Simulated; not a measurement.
# H8Cl2N4Zn, PBEsol: a self-consistent calculation at fixed positions

Program: an electronic-structure code (development build), plane waves with its own PAW datasets. The cell is a slab in vacuum. It was generated, and needn't be a real material.

## Input

Lengths are in Å, energies in eV and positions fractional. Keys for the starting density, mixing and convergence are left out.

```yaml
crystal:
  lattice:
    - [8.07723, 0.0, 0.0]
    - [-0.12259, -4.253544, 0.0]
    - [0.0, 0.0, 20.81338146]
  atoms:
    - { symbol: H, position: [0.176098, 0.529297, 0.44983783] }
    - { symbol: H, position: [0.690273, 0.744613, 0.52917524] }
    - { symbol: H, position: [0.351429, 0.718659, 0.53001064] }
    - { symbol: H, position: [0.854281, 0.557556, 0.45839432] }
    - { symbol: Cl, position: [0.031557, 0.176954, 0.51089627] }
    - { symbol: Cl, position: [0.528879, 0.111445, 0.47373972] }
    - { symbol: "N", position: [0.215886, 0.602639, 0.41231942] }
    - { symbol: "N", position: [0.712305, 0.65953, 0.57321601] }
    - { symbol: "N", position: [0.335005, 0.642186, 0.58082318] }
    - { symbol: "N", position: [0.833172, 0.598986, 0.40839111] }
    - { symbol: H, position: [0.345528, 0.713185, 0.40853928] }
    - { symbol: H, position: [0.864912, 0.593037, 0.57348628] }
    - { symbol: H, position: [0.196881, 0.54259, 0.57126153] }
    - { symbol: H, position: [0.707238, 0.703136, 0.41341764] }
    - { symbol: Zn, position: [0.519723, 0.266695, 0.59160889] }
kpoints:
  mp_grid: { grid: [3, 4, 1], shift: [0.0, 0.0, 0.0] }
magnetization:
  spin_polarized: false
scf:
  occupations: { method: methfessel_paxton, width: 0.0158 }
  lower_state_search: "off"
hamiltonian:
  pseudopotentials: { kind: paw }
  xc: pbesol
efield:
  axis: 3
  dipole_correction: true
basis:
  ecutwfc: 420
```

## Result

- Free energy: -7033.4419 eV per cell, -468.8961 eV per atom (its zero depends on the PAW datasets)
- Energy extrapolated to zero smearing: -7033.4418 eV per cell
- Valence electrons: 54
- k-points at the start of the run: 7
- Spin: not polarised

Electrons near each atom are the smooth valence density's integral over a sphere (radii in Å: H 0.66, Cl 1.28, N 1.02, Zn 1.40). The spheres may overlap, only waves up to 11 Å⁻¹ are summed, and the values aren't ionic charges.

| Atom | Electrons |
|---|---|
| H 1 | 1.21 |
| H 2 | 0.98 |
| H 3 | 0.80 |
| H 4 | 0.87 |
| Cl 5 | 6.02 |
| Cl 6 | 6.08 |
| N 7 | 4.90 |
| N 8 | 4.84 |
| N 9 | 4.80 |
| N 10 | 4.71 |
| H 11 | 0.74 |
| H 12 | 0.61 |
| H 13 | 0.69 |
| H 14 | 0.78 |
| Zn 15 | 10.79 |

Long-wave Fourier components of the smooth valence density, as its integral over the cell times exp(-iG·r), in electrons:

| h k l | d, Å | Re | Im |
|---|---|---|---|
| 0 0 1 | 20.813 | -48.1 | 4.67 |
| 0 0 2 | 10.407 | 32.5 | -7.95 |
| 1 0 0 | 8.074 | -10.8 | 1.19 |
| 1 0 1 | 7.527 | 8.43 | -8.77 |
| 1 0 -1 | 7.527 | 9.80 | 6.67 |
| 0 0 3 | 6.938 | -12.5 | 8.92 |
| 1 0 2 | 6.379 | -3.32 | 13.1 |
| 1 0 -2 | 6.379 | -5.72 | -11.8 |
| 1 0 3 | 5.262 | -2.75 | -12.6 |
| 1 0 -3 | 5.262 | 0.10 | 12.3 |
| 0 0 4 | 5.203 | -5.33 | -7.36 |
| 1 0 4 | 4.374 | 7.77 | 7.64 |
| 1 0 -4 | 4.374 | 5.21 | -8.28 |
| 0 1 0 | 4.253 | -9.67 | -1.94 |

This state isn't known to be the ground state.
